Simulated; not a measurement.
# Si2CeCu2, r2SCAN: a self-consistent calculation at fixed positions

Program: an electronic-structure code (development build), plane waves with its own PAW datasets. The cell is a known structure type with other elements put in, then strained and with its atoms displaced. It was generated, and needn't be a real material.

## Input

Lengths are in Å, energies in eV and positions fractional. Keys for the starting density, mixing and convergence are left out.

```yaml
crystal:
  lattice:
    - [-0.02328, 4.040104, -0.009073]
    - [4.040528, -0.02328, -0.042796]
    - [2.062232, 2.019778, -5.072981]
  atoms:
    - { symbol: Si, position: [0.375737, 0.388287, 0.240246] }
    - { symbol: Si, position: [0.606337, 0.608034, 0.77014] }
    - { symbol: Ce, position: [0.002195, 0.983138, 0.012321] }
    - { symbol: Cu, position: [0.736488, 0.248758, 0.504149] }
    - { symbol: Cu, position: [0.250799, 0.757446, 0.501111] }
kpoints:
  mp_grid: { grid: [5, 5, 4], shift: [0.5, 0.5, 0.0] }
magnetization:
  spin_polarized: false
scf:
  occupations: { method: fermi_dirac }
  lower_state_search: "off"
hamiltonian:
  pseudopotentials: { kind: paw }
  xc: r2scan
basis:
  ecutwfc: 500
```

## Result

- Free energy: -21133.2138 eV per cell, -4226.6428 eV per atom (its zero depends on the PAW datasets)
- Energy extrapolated to zero smearing: -21133.1339 eV per cell
- Valence electrons: 58
- k-points at the start of the run: 51
- Spin: not polarised

Electrons near each atom are the smooth valence density's integral over a sphere (radii in Å: Si 1.40, Ce 1.40, Cu 1.40). The spheres may overlap, only waves up to 11 Å⁻¹ are summed, and the values aren't ionic charges.

| Atom | Electrons |
|---|---|
| Si 1 | 3.65 |
| Si 2 | 3.61 |
| Ce 3 | 9.36 |
| Cu 4 | 18.77 |
| Cu 5 | 18.77 |

Long-wave Fourier components of the smooth valence density, as its integral over the cell times exp(-iG·r), in electrons:

| h k l | d, Å | Re | Im |
|---|---|---|---|
| 0 0 1 | 5.046 | -25.5 | -0.10 |
| 0 1 1 | 3.778 | 3.14 | 0.27 |
| 1 0 1 | 3.757 | 4.71 | -0.62 |
| 1 0 0 | 3.744 | 2.10 | -0.31 |
| 0 1 0 | 3.723 | 4.26 | 0.62 |
| 1 -1 0 | 2.873 | -22.6 | -2.12 |
| 1 1 1 | 2.840 | -22.6 | 0.02 |
| 0 1 2 | 2.612 | 4.50 | -0.23 |
| 1 0 2 | 2.591 | 3.39 | -0.58 |
| 1 0 -1 | 2.579 | 5.52 | 0.36 |
| 0 1 -1 | 2.558 | 2.86 | 0.63 |
| 0 0 2 | 2.523 | 28.5 | -1.29 |
| 1 -1 -1 | 2.510 | 29.7 | 1.90 |
| 1 1 2 | 2.494 | 29.5 | -0.53 |

This state isn't known to be the ground state.
